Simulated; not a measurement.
# V2Fe4O8, r2SCAN: a self-consistent calculation at fixed positions

Program: an electronic-structure code (development build), plane waves with its own PAW datasets. The cell is a known structure type with other elements put in, at an estimated volume. It was generated, and needn't be a real material.

## Input

Lengths are in Å, energies in eV and positions fractional. Keys for the starting density, mixing and convergence are left out.

```yaml
crystal:
  lattice:
    - [0.0, 3.87053339, 3.87053339]
    - [3.87053339, 0.0, 3.87053339]
    - [3.87053339, 3.87053339, 0.0]
  atoms:
    - { symbol: V, position: [0.0, 0.0, 0.0] }
    - { symbol: V, position: [0.25, 0.25, 0.25] }
    - { symbol: Fe, position: [0.625, 0.625, 0.625] }
    - { symbol: Fe, position: [0.125, 0.625, 0.625] }
    - { symbol: Fe, position: [0.625, 0.625, 0.125] }
    - { symbol: Fe, position: [0.625, 0.125, 0.625] }
    - { symbol: O, position: [0.375, 0.375, 0.375] }
    - { symbol: O, position: [0.375, 0.875, 0.875] }
    - { symbol: O, position: [0.375, 0.375, 0.875] }
    - { symbol: O, position: [0.875, 0.375, 0.875] }
    - { symbol: O, position: [0.875, 0.375, 0.375] }
    - { symbol: O, position: [0.875, 0.875, 0.875] }
    - { symbol: O, position: [0.375, 0.875, 0.375] }
    - { symbol: O, position: [0.875, 0.875, 0.375] }
kpoints:
  mp_grid: { grid: [4, 4, 4], shift: [0.0, 0.0, 0.0] }
magnetization:
  spin_polarized: false
scf:
  occupations: { method: fermi_dirac }
  lower_state_search: "off"
hamiltonian:
  pseudopotentials: { kind: paw }
  xc: r2scan
basis:
  ecutwfc: 500
```

## Result

- Free energy: -28324.2345 eV per cell, -2023.1596 eV per atom (its zero depends on the PAW datasets)
- Energy extrapolated to zero smearing: -28324.1097 eV per cell
- Valence electrons: 138
- k-points at the start of the run: 8
- Spin: not polarised

Electrons near each atom are the smooth valence density's integral over a sphere (radii in Å: V 1.40, Fe 1.40, O 0.95). The spheres may overlap, only waves up to 11 Å⁻¹ are summed, and the values aren't ionic charges.

| Atom | Electrons |
|---|---|
| V 1 | 15.51 |
| V 2 | 15.51 |
| Fe 3 | 17.02 |
| Fe 4 | 17.02 |
| Fe 5 | 17.02 |
| Fe 6 | 17.02 |
| O 7 | 5.97 |
| O 8 | 5.97 |
| O 9 | 5.97 |
| O 10 | 5.97 |
| O 11 | 5.97 |
| O 12 | 5.97 |
| O 13 | 5.97 |
| O 14 | 5.97 |

Long-wave Fourier components of the smooth valence density, as its integral over the cell times exp(-iG·r), in electrons:

| h k l | d, Å | Re | Im |
|---|---|---|---|
| 1 1 1 | 4.469 | -8.87 | -8.87 |
| 0 1 0 | 4.469 | -8.87 | 8.87 |
| 1 0 0 | 4.469 | -8.87 | 8.87 |
| 0 0 1 | 4.469 | -8.87 | 8.87 |
| 1 1 2 | 2.737 | 15.5 | 0.00 |
| 1 2 1 | 2.737 | 15.5 | 0.00 |
| 1 -1 0 | 2.737 | 15.5 | 0.00 |
| 2 1 1 | 2.737 | 15.5 | 0.00 |
| 0 1 -1 | 2.737 | 15.5 | 0.00 |
| 1 0 -1 | 2.737 | 15.5 | 0.00 |
| 1 2 2 | 2.334 | 20.6 | -20.6 |
| 2 1 2 | 2.334 | 20.6 | -20.6 |
| 2 2 1 | 2.334 | 20.6 | -20.6 |
| 0 1 2 | 2.334 | 20.6 | 20.6 |

This state isn't known to be the ground state.
